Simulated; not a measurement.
# V2Te2, PBE +U: a self-consistent calculation at fixed positions

Program: an electronic-structure code (development build), plane waves with its own PAW datasets. The cell is a known structure type with other elements put in, at an estimated volume. It was generated, and needn't be a real material.

## Input

Lengths are in Å, energies in eV and positions fractional. Keys for the starting density, mixing and convergence are left out.

```yaml
crystal:
  lattice:
    - [2.87133152, 2.87133152, 0.0]
    - [-2.87133152, 2.87133152, 0.0]
    - [0.0, 0.0, 5.74266305]
  atoms:
    - { symbol: V, position: [0.0, 0.0, 0.0], spin: 3.0 }
    - { symbol: V, position: [0.5, 0.5, 0.5], spin: 3.0 }
    - { symbol: Te, position: [0.0, 0.0, 0.5] }
    - { symbol: Te, position: [0.5, 0.5, 0.0] }
kpoints:
  mp_grid: { grid: [5, 5, 3], shift: [0.5, 0.5, 0.5] }
magnetization:
  spin_polarized: true
scf:
  occupations: { method: fermi_dirac }
hamiltonian:
  pseudopotentials: { kind: paw }
  xc: pbe
  hubbard:
    projectors: all-electron-ortho-atomic
    sites: [{ species: V, l: d, u_eff: 3.67 }]
basis:
  ecutwfc: 420
```

## Result

- Free energy: -19781.8048 eV per cell, -4945.4512 eV per atom (its zero depends on the PAW datasets)
- Energy extrapolated to zero smearing: -19781.8046 eV per cell
- Valence electrons: 58
- k-points at the start of the run: 12
- Spin: collinear
- Total spin moment of the cell: about 6.0 μB

Electrons near each atom are the smooth valence density's integral over a sphere (radii in Å: V 1.40, Te 1.40). The spheres may overlap, only waves up to 11 Å⁻¹ are summed, and the values aren't ionic charges. The spin moments are the program's own, from other spheres that don't overlap.

| Atom | Electrons | Spin moment, μB |
|---|---|---|
| V 1 | 11.81 | 2.73 |
| V 2 | 11.81 | 2.73 |
| Te 3 | 14.32 | -0.07 |
| Te 4 | 14.32 | -0.07 |

Long-wave Fourier components of the smooth valence density, as the integral over the cell of the density times exp(-iG·r), in electrons:

| h k l | d, Å | Re | Im |
|---|---|---|---|
| 0 1 1 | 3.316 | -2.69 | 0.00 |
| 0 1 -1 | 3.316 | -2.69 | 0.00 |
| 1 0 1 | 3.316 | -2.69 | 0.00 |
| 1 0 -1 | 3.316 | -2.69 | 0.00 |
| 0 0 2 | 2.871 | 34.2 | 0.00 |
| 1 1 0 | 2.871 | 34.2 | 0.00 |
| 1 -1 0 | 2.871 | 34.2 | 0.00 |
| 1 1 2 | 2.030 | 24.0 | 0.00 |
| 1 1 -2 | 2.030 | 24.0 | 0.00 |
| 1 -1 2 | 2.030 | 24.0 | 0.00 |
| 1 -1 -2 | 2.030 | 24.0 | 0.00 |
| 0 2 0 | 2.030 | 24.0 | 0.00 |
| 2 0 0 | 2.030 | 24.0 | 0.00 |
| 1 2 1 | 1.732 | 0.03 | 0.00 |

This state isn't known to be the ground state.
